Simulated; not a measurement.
# TiBi2Te4, r2SCAN with spin-orbit coupling: a self-consistent calculation at fixed positions

Program: an electronic-structure code (development build), plane waves with its own PAW datasets. The cell is a known structure type with other elements put in, at an estimated volume. It was generated, and needn't be a real material.

## Input

Lengths are in Å, energies in eV and positions fractional. Keys for the starting density, mixing and convergence are left out.

```yaml
crystal:
  lattice:
    - [2.174552, 3.76643, 0.0]
    - [-2.174552, 3.76643, 0.0]
    - [0.0, -2.510954, 13.685242]
  atoms:
    - { symbol: Ti, position: [0.0, 0.0, 0.0] }
    - { symbol: Bi, position: [0.4249, 0.4249, 0.2747] }
    - { symbol: Bi, position: [0.5751, 0.5751, 0.7253] }
    - { symbol: Te, position: [0.1333, 0.1333, 0.3999] }
    - { symbol: Te, position: [0.8667, 0.8667, 0.6001] }
    - { symbol: Te, position: [0.2944, 0.2944, 0.8832] }
    - { symbol: Te, position: [0.7056, 0.7056, 0.1168] }
kpoints:
  mp_grid: { grid: [5, 5, 2], shift: [0.0, 0.0, 0.0] }
magnetization:
  noncollinear: true
  spin_orbit: true
scf:
  occupations: { method: fermi_dirac }
hamiltonian:
  pseudopotentials: { kind: paw_fr }
  xc: r2scan
basis:
  ecutwfc: 500
```

## Result

- Free energy: -55193.8712 eV per cell, -7884.8387 eV per atom (its zero depends on the PAW datasets)
- Energy extrapolated to zero smearing: -55193.7575 eV per cell
- Valence electrons: 106
- k-points at the start of the run: 18
- Spin: spinor wavefunctions, with every site's spin moment under 0.01 μB

Electrons near each atom are the smooth valence density's integral over a sphere (radii in Å: Ti 1.40, Bi 1.40, Te 1.40). The spheres may overlap, only waves up to 11 Å⁻¹ are summed, and the values aren't ionic charges.

| Atom | Electrons |
|---|---|
| Ti 1 | 10.49 |
| Bi 2 | 12.76 |
| Bi 3 | 12.76 |
| Te 4 | 14.05 |
| Te 5 | 14.05 |
| Te 6 | 14.16 |
| Te 7 | 14.16 |

Long-wave Fourier components of the smooth valence density, as its integral over the cell times exp(-iG·r), in electrons:

| h k l | d, Å | Re | Im |
|---|---|---|---|
| 0 0 1 | 13.685 | 5.11 | 0.00 |
| 0 0 2 | 6.843 | -2.33 | 0.00 |
| 0 0 3 | 4.562 | 12.1 | 0.00 |
| 0 1 0 | 3.751 | -0.05 | 0.00 |
| 1 1 -1 | 3.751 | -0.05 | 0.00 |
| 1 0 0 | 3.751 | -0.05 | 0.00 |
| 0 1 -1 | 3.705 | -1.49 | 0.00 |
| 1 1 0 | 3.705 | -1.49 | 0.00 |
| 1 0 -1 | 3.705 | -1.49 | 0.00 |
| 0 1 1 | 3.536 | -9.15 | 0.00 |
| 1 1 -2 | 3.536 | -9.15 | 0.00 |
| 1 0 1 | 3.536 | -9.15 | 0.00 |
| 0 1 -2 | 3.424 | -10.5 | 0.00 |
| 1 1 1 | 3.424 | -10.5 | 0.00 |

A later search on this cell and these settings reached a lower state, so the state above isn't the ground state.
